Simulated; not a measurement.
# S8Au2Sb2, a composed functional: a self-consistent calculation at fixed positions

Program: an electronic-structure code (development build), plane waves with its own PAW datasets. The cell is a known structure type with other elements put in, at an estimated volume. It was generated, and needn't be a real material.

## Input

Lengths are in Å, energies in eV and positions fractional. Keys for the starting density, mixing and convergence are left out.

```yaml
crystal:
  lattice:
    - [5.983909, 0.0, 0.0]
    - [1.314022, 6.947612, 0.0]
    - [0.344397, 1.642258, 8.016427]
  atoms:
    - { symbol: S, position: [0.4193, 0.2515, 0.3655] }
    - { symbol: S, position: [0.5807, 0.7485, 0.6345] }
    - { symbol: S, position: [0.0459, 0.024, 0.7058] }
    - { symbol: S, position: [0.9541, 0.976, 0.2942] }
    - { symbol: S, position: [0.1641, 0.5255, 0.668] }
    - { symbol: S, position: [0.8359, 0.4745, 0.332] }
    - { symbol: Au, position: [0.0, 0.0, 0.0] }
    - { symbol: Au, position: [0.5, 0.5, 0.5] }
    - { symbol: S, position: [0.7172, 0.2905, 0.985] }
    - { symbol: S, position: [0.2828, 0.7095, 0.015] }
    - { symbol: Sb, position: [0.7331, 0.2487, 0.2456] }
    - { symbol: Sb, position: [0.2669, 0.7513, 0.7544] }
kpoints:
  mp_grid: { grid: [3, 3, 3], shift: [0.0, 0.0, 0.0] }
magnetization:
  spin_polarized: false
scf:
  occupations: { method: fermi_dirac }
  lower_state_search: "off"
hamiltonian:
  pseudopotentials: { kind: paw }
  xc: { exchange: r2scan, correlation: pbesol }
basis:
  ecutwfc: 500
```

## Result

- Free energy: -46634.5465 eV per cell, -3886.2122 eV per atom (its zero depends on the PAW datasets)
- Energy extrapolated to zero smearing: -46634.5461 eV per cell
- Valence electrons: 116
- k-points at the start of the run: 14
- Spin: not polarised

Electrons near each atom are the smooth valence density's integral over a sphere (radii in Å: S 1.32, Au 1.40, Sb 1.40). The spheres may overlap, only waves up to 11 Å⁻¹ are summed, and the values aren't ionic charges.

| Atom | Electrons |
|---|---|
| S 1 | 5.66 |
| S 2 | 5.66 |
| S 3 | 5.63 |
| S 4 | 5.63 |
| S 5 | 5.67 |
| S 6 | 5.67 |
| Au 7 | 17.96 |
| Au 8 | 17.97 |
| S 9 | 5.63 |
| S 10 | 5.63 |
| Sb 11 | 14.38 |
| Sb 12 | 14.38 |

Long-wave Fourier components of the smooth valence density, as its integral over the cell times exp(-iG·r), in electrons:

| h k l | d, Å | Re | Im |
|---|---|---|---|
| 0 0 1 | 8.016 | -3.92 | 0.00 |
| 0 1 0 | 6.806 | -2.46 | 0.00 |
| 1 0 0 | 5.880 | 1.14 | 0.00 |
| 0 1 1 | 5.794 | 1.22 | 0.00 |
| 1 1 0 | 4.911 | 63.6 | 0.00 |
| 1 0 1 | 4.750 | 57.4 | 0.00 |
| 0 1 -1 | 4.740 | 59.1 | 0.00 |
| 1 0 -1 | 4.732 | 1.44 | 0.00 |
| 1 1 1 | 4.495 | 15.7 | 0.00 |
| 1 -1 0 | 4.097 | 6.82 | 0.00 |
| 0 0 2 | 4.008 | 3.29 | 0.00 |
| 1 1 -1 | 3.936 | 5.46 | 0.00 |
| 1 -1 -1 | 3.836 | 1.24 | 0.00 |
| 0 1 2 | 3.804 | 3.54 | 0.00 |

This state isn't known to be the ground state.
